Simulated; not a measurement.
# Ag4Na2, a composed functional: a self-consistent calculation at fixed positions

Program: an electronic-structure code (development build), plane waves with its own PAW datasets. The cell is strained, with displaced atoms. It was generated, and needn't be a real material.

## Input

Lengths are in Å, energies in eV and positions fractional. Keys for the starting density, mixing and convergence are left out.

```yaml
crystal:
  lattice:
    - [-0.058419, 4.094901, 3.979127]
    - [3.954167, -0.046369, 3.967077]
    - [3.875309, 4.003994, 0.032489]
  atoms:
    - { symbol: Ag, position: [0.625186, 0.624226, 0.63712] }
    - { symbol: Ag, position: [0.124333, 0.63291, 0.623496] }
    - { symbol: Ag, position: [0.624584, 0.63365, 0.106338] }
    - { symbol: Ag, position: [0.631119, 0.112116, 0.63347] }
    - { symbol: Na, position: [0.986682, 0.999522, 0.999965] }
    - { symbol: Na, position: [0.249298, 0.256088, 0.240676] }
kpoints:
  mp_grid: { grid: [2, 2, 2], shift: [0, 0, 0] }
magnetization:
  spin_polarized: false
scf:
  occupations: { method: fermi_dirac }
hamiltonian:
  pseudopotentials: { kind: paw }
  xc:
    exchange: pbe
    correlation: pbe
    exx: { coeff: 0.357, omega: 0.22 }
basis:
  ecutwfc: 420
```

## Result

The hybrid ran on the mesh above. Its free energy and density were then corrected to a 4×4×4 mesh, by adding the change that a PBE run showed between the two meshes.

- Free energy: -33354.2666 eV per cell, -5559.0444 eV per atom (its zero depends on the PAW datasets)
- Valence electrons: 94
- k-points at the start of the run: 8
- Spin: not polarised

Electrons near each atom are the smooth valence density's integral over a sphere (radii in Å: Ag 1.40, Na 1.40). The spheres may overlap, only waves up to 11 Å⁻¹ are summed, and the values aren't ionic charges.

| Atom | Electrons |
|---|---|
| Ag 1 | 18.12 |
| Ag 2 | 18.10 |
| Ag 3 | 18.14 |
| Ag 4 | 18.11 |
| Na 5 | 8.28 |
| Na 6 | 8.28 |

Long-wave Fourier components of the smooth valence density, as its integral over the cell times exp(-iG·r), in electrons:

| h k l | d, Å | Re | Im |
|---|---|---|---|
| 1 0 0 | 4.668 | -14.3 | 15.9 |
| 0 1 0 | 4.650 | -13.1 | 16.8 |
| 1 1 1 | 4.579 | -13.9 | -15.0 |
| 0 0 1 | 4.530 | -11.6 | 17.3 |
| 1 0 1 | 4.071 | -4.59 | 0.14 |
| 1 1 0 | 3.957 | -0.70 | 0.89 |
| 0 1 1 | 3.942 | -3.02 | -0.12 |
| 1 -1 0 | 2.882 | 13.2 | 2.24 |
| 2 1 1 | 2.853 | 13.0 | 2.81 |
| 0 1 -1 | 2.821 | 13.2 | 0.10 |
| 1 2 1 | 2.800 | 12.9 | -0.43 |
| 1 0 -1 | 2.785 | 12.9 | 2.68 |
| 1 1 2 | 2.785 | 13.1 | -0.39 |
| 2 0 1 | 2.471 | 23.1 | 19.9 |

This state isn't known to be the ground state.
